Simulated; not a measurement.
# Bi2YIO4, PBE: a self-consistent calculation at fixed positions

Program: an electronic-structure code (development build), plane waves with its own PAW datasets. The cell matches entry 1526549 of the Crystallography Open Database, at 1.003 times its volume per atom.

## Input

Lengths are in Å, energies in eV and positions fractional. Keys for the starting density, mixing and convergence are left out.

```yaml
crystal:
  lattice:
    - [3.901975, 0.0, 0.0]
    - [0.0, 3.901975, 0.0]
    - [0.0, 0.0, 9.562477]
  atoms:
    - { symbol: Bi, position: [0.5, 0.5, 0.7414] }
    - { symbol: Bi, position: [0.5, 0.5, 0.2586] }
    - { symbol: "Y", position: [0.0, 0.0, 0.0] }
    - { symbol: I, position: [0.0, 0.0, 0.5] }
    - { symbol: O, position: [0.5, 0.0, 0.858] }
    - { symbol: O, position: [0.0, 0.5, 0.858] }
    - { symbol: O, position: [0.5, 0.0, 0.142] }
    - { symbol: O, position: [0.0, 0.5, 0.142] }
kpoints:
  mp_grid: { grid: [5, 5, 2], shift: [0.5, 0.5, 0.0] }
magnetization:
  spin_polarized: false
scf:
  occupations: { method: fermi_dirac }
  lower_state_search: "off"
hamiltonian:
  pseudopotentials: { kind: paw }
  xc: pbe
basis:
  ecutwfc: 420
```

## Result

- Free energy: -38429.7803 eV per cell, -4803.7225 eV per atom (its zero depends on the PAW datasets)
- Energy extrapolated to zero smearing: -38429.7803 eV per cell
- Valence electrons: 82
- k-points at the start of the run: 12
- Spin: not polarised

Electrons near each atom are the smooth valence density's integral over a sphere (radii in Å: Bi 1.40, Y 1.40, I 1.40, O 0.95). The spheres may overlap, only waves up to 11 Å⁻¹ are summed, and the values aren't ionic charges.

| Atom | Electrons |
|---|---|
| Bi 1 | 12.72 |
| Bi 2 | 12.72 |
| Y 3 | 8.92 |
| I 4 | 15.12 |
| O 5 | 5.69 |
| O 6 | 5.69 |
| O 7 | 5.69 |
| O 8 | 5.69 |

Long-wave Fourier components of the smooth valence density, as the integral over the cell of the density times exp(-iG·r), in electrons:

| h k l | d, Å | Re | Im |
|---|---|---|---|
| 0 0 1 | 9.562 | 7.19 | 0.00 |
| 0 0 2 | 4.781 | -5.36 | 0.00 |
| 0 1 0 | 3.902 | -0.53 | 0.00 |
| 1 0 0 | 3.902 | -0.53 | 0.00 |
| 0 1 1 | 3.613 | -4.20 | 0.00 |
| 0 1 -1 | 3.613 | -4.20 | 0.00 |
| 1 0 1 | 3.613 | -4.20 | 0.00 |
| 1 0 -1 | 3.613 | -4.20 | 0.00 |
| 0 0 3 | 3.188 | -19.1 | 0.00 |
| 0 1 2 | 3.023 | 31.2 | 0.00 |
| 0 1 -2 | 3.023 | 31.2 | 0.00 |
| 1 0 2 | 3.023 | 31.2 | 0.00 |
| 1 0 -2 | 3.023 | 31.2 | 0.00 |
| 1 1 0 | 2.759 | 11.3 | 0.00 |

This state isn't known to be the ground state.
